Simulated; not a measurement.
# Sb4Br4S4, a composed functional: a self-consistent calculation at fixed positions

Program: an electronic-structure code (development build), plane waves with its own PAW datasets. The cell matches entry 2310798 of the Crystallography Open Database, at 1.015 times its volume per atom.

## Input

Lengths are in Å, energies in eV and positions fractional. Keys for the starting density, mixing and convergence are left out.

```yaml
crystal:
  lattice:
    - [8.300884, 0.0, 0.0]
    - [0.0, 9.838457, 0.0]
    - [0.0, 0.0, 3.98965]
  atoms:
    - { symbol: Sb, position: [0.1205, 0.1326, 0.25] }
    - { symbol: Sb, position: [0.8795, 0.8674, 0.75] }
    - { symbol: Sb, position: [0.6205, 0.3674, 0.25] }
    - { symbol: Sb, position: [0.3795, 0.6326, 0.75] }
    - { symbol: Br, position: [0.5133, 0.8227, 0.25] }
    - { symbol: Br, position: [0.4867, 0.1773, 0.75] }
    - { symbol: Br, position: [0.0133, 0.6773, 0.25] }
    - { symbol: Br, position: [0.9867, 0.3227, 0.75] }
    - { symbol: S, position: [0.8376, 0.0456, 0.25] }
    - { symbol: S, position: [0.1624, 0.9544, 0.75] }
    - { symbol: S, position: [0.3376, 0.4544, 0.25] }
    - { symbol: S, position: [0.6624, 0.5456, 0.75] }
kpoints:
  mp_grid: { grid: [2, 2, 5], shift: [0.5, 0.5, 0.0] }
magnetization:
  spin_polarized: false
scf:
  occupations: { method: fermi_dirac }
  lower_state_search: "off"
hamiltonian:
  pseudopotentials: { kind: paw }
  xc: { exchange: { slater: 0.61, b88: 0.39 }, correlation: pbe }
basis:
  ecutwfc: 420
```

## Result

- Free energy: -39800.6745 eV per cell, -3316.7229 eV per atom (its zero depends on the PAW datasets)
- Energy extrapolated to zero smearing: -39800.6743 eV per cell
- Valence electrons: 112
- k-points at the start of the run: 3
- Spin: not polarised

Electrons near each atom are the smooth valence density's integral over a sphere (radii in Å: Sb 1.40, Br 1.40, S 1.32). The spheres may overlap, only waves up to 11 Å⁻¹ are summed, and the values aren't ionic charges.

| Atom | Electrons |
|---|---|
| Sb 1 | 12.88 |
| Sb 2 | 12.88 |
| Sb 3 | 12.88 |
| Sb 4 | 12.88 |
| Br 5 | 5.97 |
| Br 6 | 5.97 |
| Br 7 | 5.97 |
| Br 8 | 5.97 |
| S 9 | 5.23 |
| S 10 | 5.23 |
| S 11 | 5.23 |
| S 12 | 5.23 |

Long-wave Fourier components of the smooth valence density, as its integral over the cell times exp(-iG·r), in electrons:

| h k l | d, Å | Re | Im |
|---|---|---|---|
| 1 1 0 | 6.344 | 25.0 | 0.00 |
| 1 -1 0 | 6.344 | 25.0 | 0.00 |
| 0 2 0 | 4.919 | -2.13 | 0.00 |
| 1 2 0 | 4.232 | -23.8 | 0.00 |
| 1 -2 0 | 4.232 | 23.8 | 0.00 |
| 2 0 0 | 4.150 | 12.8 | 0.00 |
| 2 1 0 | 3.824 | -24.7 | 0.00 |
| 2 -1 0 | 3.824 | 24.7 | 0.00 |
| 0 1 1 | 3.697 | -20.0 | 0.00 |
| 0 1 -1 | 3.697 | 20.0 | 0.00 |
| 1 1 1 | 3.377 | -7.13 | 0.00 |
| 1 1 -1 | 3.377 | 7.13 | 0.00 |
| 1 -1 1 | 3.377 | -7.13 | 0.00 |
| 1 -1 -1 | 3.377 | 7.13 | 0.00 |

This state isn't known to be the ground state.
